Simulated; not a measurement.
# FeLuSi2Mn2, PBE0: a self-consistent calculation at fixed positions

Program: an electronic-structure code (development build), plane waves with its own PAW datasets. The cell is a crystal's, with a point defect. It was generated, and needn't be a real material.

## Input

Lengths are in Å, energies in eV and positions fractional. Keys for the starting density, mixing and convergence are left out.

```yaml
crystal:
  lattice:
    - [1.945139, 3.361684, 0.053695]
    - [-1.92262, 3.348683, 0.052494]
    - [0.002012, 0.102746, 6.601886]
  atoms:
    - { symbol: Fe, position: [0.977496, 0.017289, 0.018128], spin: 4.0 }
    - { symbol: Lu, position: [0.011356, 0.021079, 0.544974] }
    - { symbol: Si, position: [0.341206, 0.310547, 0.312206] }
    - { symbol: Si, position: [0.307578, 0.352971, 0.699491] }
    - { symbol: Mn, position: [0.666775, 0.66034, 0.228415], spin: -4.5 }
    - { symbol: Mn, position: [0.694463, 0.675702, 0.798799], spin: 4.5 }
kpoints:
  mp_grid: { grid: [5, 5, 3], shift: [0, 0, 0] }
magnetization:
  spin_polarized: true
scf:
  occupations: { method: fermi_dirac }
hamiltonian:
  pseudopotentials: { kind: paw }
  xc: pbe0
basis:
  ecutwfc: 420
```

## Result

- Free energy: -28275.7554 eV per cell, -4712.6259 eV per atom (its zero depends on the PAW datasets)
- Energy extrapolated to zero smearing: -28275.7497 eV per cell
- Valence electrons: 79
- k-points at the start of the run: 38
- Spin: collinear
- Total spin moment of the cell: about 3.0 μB

Electrons near each atom are the smooth valence density's integral over a sphere (radii in Å: Fe 1.40, Lu 1.40, Si 1.40, Mn 1.40). The spheres may overlap, only waves up to 11 Å⁻¹ are summed, and the values aren't ionic charges. The spin moments are the program's own, from other spheres that don't overlap.

| Atom | Electrons | Spin moment, μB |
|---|---|---|
| Fe 1 | 15.32 | 3.30 |
| Lu 2 | 23.61 | -0.02 |
| Si 3 | 3.96 | 0.10 |
| Si 4 | 4.27 | -0.07 |
| Mn 5 | 14.77 | -3.49 |
| Mn 6 | 14.89 | 3.35 |

Long-wave Fourier components of the smooth valence density, as its integral over the cell times exp(-iG·r), in electrons:

| h k l | d, Å | Re | Im |
|---|---|---|---|
| 0 0 1 | 6.599 | -3.47 | 4.29 |
| 1 0 0 | 3.360 | 19.7 | 17.7 |
| 1 1 0 | 3.354 | 15.6 | -18.7 |
| 0 1 0 | 3.341 | 17.8 | 12.9 |
| 0 0 2 | 3.300 | 5.24 | -8.96 |
| 1 1 1 | 3.029 | -8.31 | 1.05 |
| 1 0 1 | 3.014 | -6.54 | 13.2 |
| 0 1 1 | 2.999 | -6.78 | 9.84 |
| 1 0 -1 | 2.975 | -6.92 | 2.12 |
| 0 1 -1 | 2.963 | -7.20 | 1.31 |
| 1 1 -1 | 2.953 | -6.31 | -1.77 |
| 1 1 2 | 2.390 | 30.9 | -2.30 |
| 1 0 2 | 2.374 | 25.6 | -23.6 |
| 0 1 2 | 2.366 | 25.9 | -26.5 |

This state isn't known to be the ground state.
